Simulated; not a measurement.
# Ru4Sc2, PBE: a self-consistent calculation at fixed positions

Program: an electronic-structure code (development build), plane waves with its own PAW datasets. The cell is a known structure type with other elements put in, then strained and with its atoms displaced. It was generated, and needn't be a real material.

## Input

Lengths are in Å, energies in eV and positions fractional. Keys for the starting density, mixing and convergence are left out.

```yaml
crystal:
  lattice:
    - [-0.100836, 3.697259, 3.707775]
    - [3.581684, -0.017041, 3.62398]
    - [3.564863, 3.596643, -0.00022]
  atoms:
    - { symbol: Ru, position: [0.620949, 0.620643, 0.668904] }
    - { symbol: Ru, position: [0.112907, 0.628005, 0.61061] }
    - { symbol: Ru, position: [0.644892, 0.614501, 0.121347] }
    - { symbol: Ru, position: [0.618119, 0.131586, 0.617662] }
    - { symbol: Sc, position: [0.990561, 0.027966, 0.009569] }
    - { symbol: Sc, position: [0.250379, 0.267053, 0.276265] }
kpoints:
  mp_grid: { grid: [4, 4, 4], shift: [0.0, 0.5, 0.5] }
magnetization:
  spin_polarized: false
scf:
  occupations: { method: fermi_dirac }
  lower_state_search: "off"
hamiltonian:
  pseudopotentials: { kind: paw }
  xc: pbe
basis:
  ecutwfc: 420
```

## Result

- Free energy: -27787.8567 eV per cell, -4631.3094 eV per atom (its zero depends on the PAW datasets)
- Energy extrapolated to zero smearing: -27787.7548 eV per cell
- Valence electrons: 86
- k-points at the start of the run: 32
- Spin: not polarised

Electrons near each atom are the smooth valence density's integral over a sphere (radii in Å: Ru 1.40, Sc 1.40). The spheres may overlap, only waves up to 11 Å⁻¹ are summed, and the values aren't ionic charges.

| Atom | Electrons |
|---|---|
| Ru 1 | 15.51 |
| Ru 2 | 15.42 |
| Ru 3 | 15.49 |
| Ru 4 | 15.44 |
| Sc 5 | 9.65 |
| Sc 6 | 9.64 |

Long-wave Fourier components of the smooth valence density, as its integral over the cell times exp(-iG·r), in electrons:

| h k l | d, Å | Re | Im |
|---|---|---|---|
| 1 0 0 | 4.322 | -8.17 | 11.0 |
| 0 1 0 | 4.193 | -11.2 | 6.84 |
| 0 0 1 | 4.167 | -8.82 | 9.83 |
| 1 1 1 | 4.166 | -3.97 | -14.3 |
| 1 1 0 | 3.665 | -0.75 | 0.01 |
| 1 0 1 | 3.653 | -2.41 | 1.43 |
| 0 1 1 | 3.622 | -2.94 | 0.56 |
| 2 1 1 | 2.617 | 11.0 | -2.95 |
| 1 -1 0 | 2.614 | 10.7 | -1.25 |
| 1 0 -1 | 2.605 | 10.6 | 5.37 |
| 0 1 -1 | 2.559 | 10.3 | 1.62 |
| 1 2 1 | 2.547 | 10.1 | -1.03 |
| 1 1 2 | 2.532 | 10.7 | 3.09 |
| 2 1 0 | 2.241 | 14.9 | 14.0 |

This state isn't known to be the ground state.
